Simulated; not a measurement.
# O5Ba2Co2, a composed functional: a self-consistent calculation at fixed positions

Program: an electronic-structure code (development build), plane waves with its own PAW datasets. The cell is a crystal's, with a point defect. It was generated, and needn't be a real material.

## Input

Lengths are in Å, energies in eV and positions fractional. Keys for the starting density, mixing and convergence are left out.

```yaml
crystal:
  lattice:
    - [2.84195, 4.932287, -0.009884]
    - [-2.920174, 4.97745, -0.004325]
    - [-0.004793, -0.007074, 5.016821]
  atoms:
    - { symbol: O, position: [0.171618, 0.661232, 0.746471] }
    - { symbol: O, position: [0.327513, 0.838958, 0.247818] }
    - { symbol: O, position: [0.164671, 0.167048, 0.747925] }
    - { symbol: O, position: [0.840083, 0.331244, 0.255053] }
    - { symbol: O, position: [0.660784, 0.176675, 0.747046] }
    - { symbol: Ba, position: [0.327761, 0.328085, 0.254803] }
    - { symbol: Ba, position: [0.686171, 0.657973, 0.750806] }
    - { symbol: Co, position: [0.992792, 0.001028, 0.993015] }
    - { symbol: Co, position: [0.005017, 0.00457, 0.497132] }
kpoints:
  mp_grid: { grid: [4, 4, 4], shift: [0.5, 0.5, 0.0] }
magnetization:
  spin_polarized: false
scf:
  occupations: { method: cold, width: 0.0287 }
  lower_state_search: "off"
hamiltonian:
  pseudopotentials: { kind: paw }
  xc: { exchange: { rpw86: 0.33, pbe: 0.67 }, correlation: pbe }
basis:
  ecutwfc: 420
```

## Result

- Free energy: -25053.6021 eV per cell, -2783.7336 eV per atom (its zero depends on the PAW datasets)
- Energy extrapolated to zero smearing: -25053.6021 eV per cell
- Valence electrons: 84
- k-points at the start of the run: 32
- Spin: not polarised

Electrons near each atom are the smooth valence density's integral over a sphere (radii in Å: O 0.95, Ba 1.40, Co 1.39). The spheres may overlap, only waves up to 11 Å⁻¹ are summed, and the values aren't ionic charges.

| Atom | Electrons |
|---|---|
| O 1 | 5.51 |
| O 2 | 5.52 |
| O 3 | 5.51 |
| O 4 | 5.53 |
| O 5 | 5.51 |
| Ba 6 | 7.33 |
| Ba 7 | 7.35 |
| Co 8 | 16.69 |
| Co 9 | 16.78 |

Long-wave Fourier components of the smooth valence density, as its integral over the cell times exp(-iG·r), in electrons:

| h k l | d, Å | Re | Im |
|---|---|---|---|
| 0 0 1 | 5.017 | -0.57 | 5.96 |
| 0 1 0 | 5.015 | 25.7 | -6.01 |
| 1 1 0 | 4.954 | 30.9 | -5.25 |
| 1 0 0 | 4.947 | 27.0 | -4.72 |
| 0 1 1 | 3.547 | -3.26 | 2.49 |
| 0 1 -1 | 3.546 | 3.56 | -1.14 |
| 1 1 -1 | 3.530 | 5.38 | 3.12 |
| 1 0 -1 | 3.528 | 3.82 | -1.52 |
| 1 1 1 | 3.520 | -5.47 | -0.81 |
| 1 0 1 | 3.517 | -4.01 | 3.60 |
| 1 2 0 | 2.885 | 26.2 | -0.98 |
| 1 -1 0 | 2.881 | 17.6 | -0.11 |
| 2 1 0 | 2.846 | 25.8 | -1.00 |
| 0 0 2 | 2.508 | -1.66 | 1.29 |

This state isn't known to be the ground state.
